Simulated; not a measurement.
# Al4Ag4, HSE06: a self-consistent calculation at fixed positions

Program: an electronic-structure code (development build), plane waves with its own PAW datasets. The cell is strained, with displaced atoms. It was generated, and needn't be a real material.

## Input

Lengths are in Å, energies in eV and positions fractional. Keys for the starting density, mixing and convergence are left out.

```yaml
crystal:
  lattice:
    - [4.35434, 2.497591, 0.028345]
    - [-1.484529, 2.55489, 0.00225]
    - [1.490741, 0.863043, 8.798353]
  atoms:
    - { symbol: Al, position: [0.109475, 0.497743, 0.109443] }
    - { symbol: Al, position: [0.655193, 0.941942, 0.130687] }
    - { symbol: Al, position: [0.378797, 0.044569, 0.860046] }
    - { symbol: Al, position: [0.881078, 0.466982, 0.856975] }
    - { symbol: Ag, position: [0.137928, 0.972552, 0.619732] }
    - { symbol: Ag, position: [0.611673, 0.572252, 0.635254] }
    - { symbol: Ag, position: [0.415836, 0.533316, 0.357757] }
    - { symbol: Ag, position: [0.874329, 0.074642, 0.397622] }
kpoints:
  mp_grid: { grid: [3, 4, 1], shift: [0, 0, 0] }
magnetization:
  spin_polarized: false
scf:
  occupations: { method: fermi_dirac }
hamiltonian:
  pseudopotentials: { kind: paw }
  xc: hse06
basis:
  ecutwfc: 420
```

## Result

The hybrid ran on the mesh above. Its free energy and density were then corrected to a 4×6×2 mesh, by adding the change that a PBE run showed between the two meshes.

- Free energy: -32526.1200 eV per cell, -4065.7650 eV per atom (its zero depends on the PAW datasets)
- Valence electrons: 88
- k-points at the start of the run: 7
- Spin: not polarised

Electrons near each atom are the smooth valence density's integral over a sphere (radii in Å: Al 1.40, Ag 1.40). The spheres may overlap, only waves up to 11 Å⁻¹ are summed, and the values aren't ionic charges.

| Atom | Electrons |
|---|---|
| Al 1 | 2.08 |
| Al 2 | 2.16 |
| Al 3 | 2.20 |
| Al 4 | 2.15 |
| Ag 5 | 18.29 |
| Ag 6 | 18.36 |
| Ag 7 | 18.24 |
| Ag 8 | 18.23 |

Long-wave Fourier components of the smooth valence density, as its integral over the cell times exp(-iG·r), in electrons:

| h k l | d, Å | Re | Im |
|---|---|---|---|
| 0 0 1 | 8.789 | -44.0 | 1.45 |
| 1 0 0 | 4.921 | -4.06 | 1.74 |
| 1 0 1 | 4.709 | 1.90 | -0.05 |
| 0 0 2 | 4.394 | -0.31 | -0.83 |
| 1 0 -1 | 3.972 | -0.90 | -3.45 |
| 1 0 2 | 3.656 | 3.50 | 1.30 |
| 1 0 -2 | 2.997 | 10.6 | 2.94 |
| 0 1 0 | 2.955 | -0.02 | 4.51 |
| 0 0 3 | 2.929 | 32.5 | -0.89 |
| 0 1 1 | 2.802 | -9.25 | 0.44 |
| 0 1 -1 | 2.799 | 3.61 | -4.89 |
| 1 0 3 | 2.769 | -0.88 | -4.45 |
| 1 -1 0 | 2.540 | 27.5 | 5.71 |
| 1 1 0 | 2.527 | 33.2 | -10.2 |

This state isn't known to be the ground state.
